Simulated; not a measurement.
# RbIn3Ga2Se8, r2SCAN: a self-consistent calculation at fixed positions

Program: an electronic-structure code (development build), plane waves with its own PAW datasets. The cell is a known structure type with other elements put in, at an estimated volume. It was generated, and needn't be a real material.

## Input

Lengths are in Å, energies in eV and positions fractional. Keys for the starting density, mixing and convergence are left out.

```yaml
crystal:
  lattice:
    - [4.013365, 6.951351, 0.0]
    - [-4.013365, 6.951351, 0.0]
    - [0.0, 0.0, 6.463947]
  atoms:
    - { symbol: Rb, position: [0.0, 0.0, 0.5] }
    - { symbol: In, position: [0.5, 0.5, 0.0] }
    - { symbol: In, position: [0.0, 0.5, 0.0] }
    - { symbol: In, position: [0.5, 0.0, 0.0] }
    - { symbol: Ga, position: [0.66667, 0.66666, 0.5976] }
    - { symbol: Ga, position: [0.33333, 0.33334, 0.4024] }
    - { symbol: Se, position: [0.66667, 0.66666, 0.2346] }
    - { symbol: Se, position: [0.33333, 0.33334, 0.7654] }
    - { symbol: Se, position: [0.82064, 0.35872, 0.7614] }
    - { symbol: Se, position: [0.82064, 0.82064, 0.7614] }
    - { symbol: Se, position: [0.35872, 0.82064, 0.7614] }
    - { symbol: Se, position: [0.17936, 0.64128, 0.2386] }
    - { symbol: Se, position: [0.64128, 0.17936, 0.2386] }
    - { symbol: Se, position: [0.17936, 0.17936, 0.2386] }
kpoints:
  mp_grid: { grid: [3, 3, 3], shift: [0.0, 0.0, 0.5] }
magnetization:
  spin_polarized: false
scf:
  occupations: { method: fermi_dirac }
  lower_state_search: "off"
hamiltonian:
  pseudopotentials: { kind: paw }
  xc: r2scan
basis:
  ecutwfc: 500
```

## Result

- Free energy: -71529.4800 eV per cell, -5109.2486 eV per atom (its zero depends on the PAW datasets)
- Energy extrapolated to zero smearing: -71529.4800 eV per cell
- Valence electrons: 202
- k-points at the start of the run: 7
- Spin: not polarised

Electrons near each atom are the smooth valence density's integral over a sphere (radii in Å: Rb 1.40, In 1.40, Ga 1.40, Se 1.40). The spheres may overlap, only waves up to 11 Å⁻¹ are summed, and the values aren't ionic charges.

| Atom | Electrons |
|---|---|
| Rb 1 | 7.58 |
| In 2 | 11.37 |
| In 3 | 11.37 |
| In 4 | 11.37 |
| Ga 5 | 12.26 |
| Ga 6 | 12.26 |
| Se 7 | 15.15 |
| Se 8 | 15.15 |
| Se 9 | 15.13 |
| Se 10 | 15.13 |
| Se 11 | 15.13 |
| Se 12 | 15.13 |
| Se 13 | 15.13 |
| Se 14 | 15.13 |

Long-wave Fourier components of the smooth valence density, as its integral over the cell times exp(-iG·r), in electrons:

| h k l | d, Å | Re | Im |
|---|---|---|---|
| 1 1 0 | 6.951 | -23.8 | 0.00 |
| 0 1 0 | 6.951 | -23.8 | 0.00 |
| 1 0 0 | 6.951 | -23.8 | 0.00 |
| 0 0 1 | 6.464 | 16.1 | 0.00 |
| 1 1 1 | 4.734 | 7.01 | 0.00 |
| 1 1 -1 | 4.734 | -23.8 | 0.00 |
| 0 1 1 | 4.734 | -23.8 | 0.00 |
| 0 1 -1 | 4.734 | 7.01 | 0.00 |
| 1 0 1 | 4.734 | -23.8 | 0.00 |
| 1 0 -1 | 4.734 | 7.01 | 0.00 |
| 1 2 0 | 4.013 | 18.4 | 0.00 |
| 2 1 0 | 4.013 | 18.4 | 0.00 |
| 1 -1 0 | 4.013 | 18.4 | 0.00 |
| 2 2 0 | 3.476 | -26.4 | 0.00 |

This state isn't known to be the ground state.
